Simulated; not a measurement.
# Br2Yb2O2, PBE with spin-orbit coupling: a self-consistent calculation at fixed positions

Program: an electronic-structure code (development build), plane waves with its own PAW datasets. The cell is strained, with displaced atoms. It was generated, and needn't be a real material.

## Input

Lengths are in Å, energies in eV and positions fractional. Keys for the starting density, mixing and convergence are left out.

```yaml
crystal:
  lattice:
    - [3.809359, -0.009159, -0.00112]
    - [-0.009159, 3.802074, -0.001316]
    - [-0.002459, -0.002888, 8.361568]
  atoms:
    - { symbol: Br, position: [0.990475, 0.50893, 0.665343] }
    - { symbol: Br, position: [0.463817, 0.994796, 0.3555] }
    - { symbol: Yb, position: [0.004036, 0.479592, 0.138677], spin: 1, spin_axis: [-0.00029, -0.00035, 1.0] }
    - { symbol: Yb, position: [0.526927, 0.018974, 0.871367], spin: 1, spin_axis: [-0.00029, -0.00035, 1.0] }
    - { symbol: O, position: [0.993977, 0.013707, 0.01961] }
    - { symbol: O, position: [0.455393, 0.505119, 0.983746] }
kpoints:
  mp_grid: { grid: [5, 5, 2], shift: [0.5, 0.0, 0.0] }
magnetization:
  noncollinear: true
  spin_orbit: true
scf:
  occupations: { method: fermi_dirac, width: 0.0629 }
hamiltonian:
  pseudopotentials: { kind: paw_fr }
  xc: pbe
basis:
  ecutwfc: 420
```

## Result

- Free energy: -34333.2694 eV per cell, -5722.2116 eV per atom (its zero depends on the PAW datasets)
- Energy extrapolated to zero smearing: -34333.2111 eV per cell
- Valence electrons: 74
- k-points at the start of the run: 50
- Spin: spinor wavefunctions
- Total spin moment of the cell: about (-0.1, -0.6, 0.4) μB

Electrons near each atom are the smooth valence density's integral over a sphere (radii in Å: Br 1.40, Yb 1.40, O 0.95). The spheres may overlap, only waves up to 11 Å⁻¹ are summed, and the values aren't ionic charges. The spin moments are the program's own, under a smooth weight round each atom that overlaps its neighbours', so an atom can show some of a neighbour's spin and they needn't add up to the total.

| Atom | Electrons | Spin moment (x, y, z), μB |
|---|---|---|
| Br 1 | 6.07 | -0.01, -0.01, 0.01 |
| Br 2 | 6.06 | 0.00, 0.00, 0.01 |
| Yb 3 | 22.15 | -0.05, -0.20, 0.15 |
| Yb 4 | 22.14 | -0.03, -0.23, 0.17 |
| O 5 | 5.78 | -0.01, -0.06, 0.04 |
| O 6 | 5.77 | -0.01, -0.06, 0.04 |

Long-wave Fourier components of the smooth valence density, as the integral over the cell of the density times exp(-iG·r), in electrons:

| h k l | d, Å | Re | Im |
|---|---|---|---|
| 0 0 1 | 8.362 | 34.5 | -0.60 |
| 0 0 2 | 4.181 | 2.99 | 0.48 |
| 1 0 0 | 3.809 | 0.56 | 0.74 |
| 0 1 0 | 3.802 | 0.00 | -4.45 |
| 1 0 -1 | 3.467 | 3.04 | 22.1 |
| 1 0 1 | 3.466 | -3.33 | -20.2 |
| 0 1 -1 | 3.462 | 0.77 | -22.1 |
| 0 1 1 | 3.460 | 0.06 | 15.5 |
| 1 0 -2 | 2.817 | -0.43 | 36.5 |
| 1 0 2 | 2.815 | -4.54 | -38.5 |
| 0 1 -2 | 2.814 | 2.69 | -33.5 |
| 0 1 2 | 2.812 | 2.31 | 33.7 |
| 0 0 3 | 2.787 | -12.4 | 1.21 |
| 1 -1 0 | 2.697 | -26.5 | 4.22 |

This state isn't known to be the ground state.
